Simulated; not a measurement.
# Li6Sb2Sr2Se2, PBE: a self-consistent calculation at fixed positions

Program: an electronic-structure code (development build), plane waves with its own PAW datasets. The cell is a stack of two films. It was generated, and needn't be a real material.

## Input

Lengths are in Å, energies in eV and positions fractional. Keys for the starting density, mixing and convergence are left out.

```yaml
crystal:
  lattice:
    - [4.515002, -0.031614, 0.037075]
    - [2.28488, -3.891098, -0.017589]
    - [0.126698, 0.142558, 16.092972]
  atoms:
    - { symbol: Li, position: [0.135872, 0.418349, 0.227334] }
    - { symbol: Li, position: [0.379205, 0.765215, 0.485801] }
    - { symbol: Li, position: [0.761516, 0.088323, 0.164684] }
    - { symbol: Li, position: [0.209183, 0.340452, 0.426209] }
    - { symbol: Li, position: [0.168438, 0.386131, 0.018229] }
    - { symbol: Li, position: [0.514219, 0.641681, 0.283958] }
    - { symbol: Sb, position: [0.432568, 0.735652, 0.081224] }
    - { symbol: Sb, position: [0.810737, 0.063315, 0.363951] }
    - { symbol: Sr, position: [0.691209, 0.061835, 0.592329] }
    - { symbol: Sr, position: [0.954785, 0.453412, 0.819543] }
    - { symbol: Se, position: [0.359686, 0.753986, 0.699206] }
    - { symbol: Se, position: [0.657937, 0.104551, 0.921372] }
kpoints:
  mp_grid: { grid: [5, 5, 2], shift: [0.5, 0.5, 0.5] }
magnetization:
  spin_polarized: false
scf:
  occupations: { method: fermi_dirac }
  lower_state_search: "off"
hamiltonian:
  pseudopotentials: { kind: paw }
  xc: pbe
basis:
  ecutwfc: 420
```

## Result

- Free energy: -32232.1368 eV per cell, -2686.0114 eV per atom (its zero depends on the PAW datasets)
- Energy extrapolated to zero smearing: -32232.0468 eV per cell
- Valence electrons: 100
- k-points at the start of the run: 25
- Spin: not polarised

Electrons near each atom are the smooth valence density's integral over a sphere (radii in Å: Li 1.40, Sb 1.40, Sr 1.40, Se 1.40). The spheres may overlap, only waves up to 11 Å⁻¹ are summed, and the values aren't ionic charges.

| Atom | Electrons |
|---|---|
| Li 1 | 2.49 |
| Li 2 | 2.57 |
| Li 3 | 2.63 |
| Li 4 | 2.84 |
| Li 5 | 2.79 |
| Li 6 | 2.70 |
| Sb 7 | 13.04 |
| Sb 8 | 13.16 |
| Sr 9 | 8.05 |
| Sr 10 | 8.04 |
| Se 11 | 15.05 |
| Se 12 | 15.02 |

Long-wave Fourier components of the smooth valence density, as its integral over the cell times exp(-iG·r), in electrons:

| h k l | d, Å | Re | Im |
|---|---|---|---|
| 0 0 1 | 16.089 | 6.85 | 8.04 |
| 0 0 2 | 8.045 | -0.02 | 4.34 |
| 0 0 3 | 5.363 | 15.3 | -7.83 |
| 0 0 4 | 4.022 | -17.0 | 4.13 |
| 1 1 0 | 3.925 | 16.3 | 5.79 |
| 1 0 0 | 3.877 | -17.7 | 8.96 |
| 0 1 0 | 3.874 | 15.2 | 5.74 |
| 1 1 1 | 3.817 | -2.54 | -4.99 |
| 1 1 -1 | 3.809 | -9.30 | -0.17 |
| 1 0 1 | 3.789 | -3.50 | -4.39 |
| 0 1 -1 | 3.783 | -0.71 | 1.27 |
| 0 1 1 | 3.751 | -9.77 | -2.25 |
| 1 0 -1 | 3.749 | -11.8 | 5.20 |
| 1 1 2 | 3.534 | -23.6 | 4.78 |

This state isn't known to be the ground state.
